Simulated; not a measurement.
# SmBa2SbO6, PBE: a self-consistent calculation at fixed positions

Program: an electronic-structure code (development build), plane waves with its own PAW datasets. The cell is strained, with displaced atoms. It was generated, and needn't be a real material.

## Input

Lengths are in Å, energies in eV and positions fractional. Keys for the starting density, mixing and convergence are left out.

```yaml
crystal:
  lattice:
    - [-0.017231, 4.279656, 4.257734]
    - [4.282425, -0.005985, 4.246488]
    - [4.272606, 4.258592, 0.003833]
  atoms:
    - { symbol: Sm, position: [0.506688, 0.503865, 0.490284] }
    - { symbol: Ba, position: [0.247121, 0.245047, 0.258277] }
    - { symbol: Ba, position: [0.75781, 0.740098, 0.755701] }
    - { symbol: Sb, position: [0.012683, 0.00765, 0.99301] }
    - { symbol: O, position: [0.757073, 0.233418, 0.24597] }
    - { symbol: O, position: [0.238867, 0.773325, 0.223792] }
    - { symbol: O, position: [0.238227, 0.770334, 0.77035] }
    - { symbol: O, position: [0.774331, 0.231727, 0.770171] }
    - { symbol: O, position: [0.250341, 0.227139, 0.76365] }
    - { symbol: O, position: [0.768649, 0.762745, 0.231694] }
kpoints:
  mp_grid: { grid: [4, 4, 4], shift: [0.0, 0.0, 0.5] }
magnetization:
  spin_polarized: false
scf:
  occupations: { method: fermi_dirac }
  lower_state_search: "off"
hamiltonian:
  pseudopotentials: { kind: paw }
  xc: pbe
basis:
  ecutwfc: 420
```

## Result

- Free energy: -30038.7437 eV per cell, -3003.8744 eV per atom (its zero depends on the PAW datasets)
- Energy extrapolated to zero smearing: -30038.3194 eV per cell
- Valence electrons: 87
- k-points at the start of the run: 32
- Spin: not polarised

Electrons near each atom are the smooth valence density's integral over a sphere (radii in Å: Sm 1.40, Ba 1.40, Sb 1.40, O 0.95). The spheres may overlap, only waves up to 11 Å⁻¹ are summed, and the values aren't ionic charges.

| Atom | Electrons |
|---|---|
| Sm 1 | 13.94 |
| Ba 2 | 7.35 |
| Ba 3 | 7.35 |
| Sb 4 | 13.99 |
| O 5 | 5.69 |
| O 6 | 5.73 |
| O 7 | 5.71 |
| O 8 | 5.70 |
| O 9 | 5.73 |
| O 10 | 5.68 |

Long-wave Fourier components of the smooth valence density, as its integral over the cell times exp(-iG·r), in electrons:

| h k l | d, Å | Re | Im |
|---|---|---|---|
| 1 0 0 | 4.949 | 2.37 | -0.49 |
| 0 1 0 | 4.931 | 3.21 | -0.25 |
| 1 1 1 | 4.923 | 2.92 | -1.00 |
| 0 0 1 | 4.917 | 2.92 | -0.22 |
| 0 1 1 | 4.286 | 22.0 | 1.54 |
| 1 0 1 | 4.272 | 22.1 | -0.14 |
| 1 1 0 | 4.250 | 21.7 | -2.78 |
| 1 -1 0 | 3.035 | 15.7 | -1.72 |
| 1 0 -1 | 3.021 | 15.4 | -2.27 |
| 2 1 1 | 3.018 | 15.5 | -0.96 |
| 1 1 2 | 3.016 | 15.8 | 0.83 |
| 1 2 1 | 3.015 | 15.6 | -1.31 |
| 0 1 -1 | 3.008 | 15.6 | -0.42 |
| 1 -1 -1 | 2.588 | -0.84 | -0.24 |

This state isn't known to be the ground state.
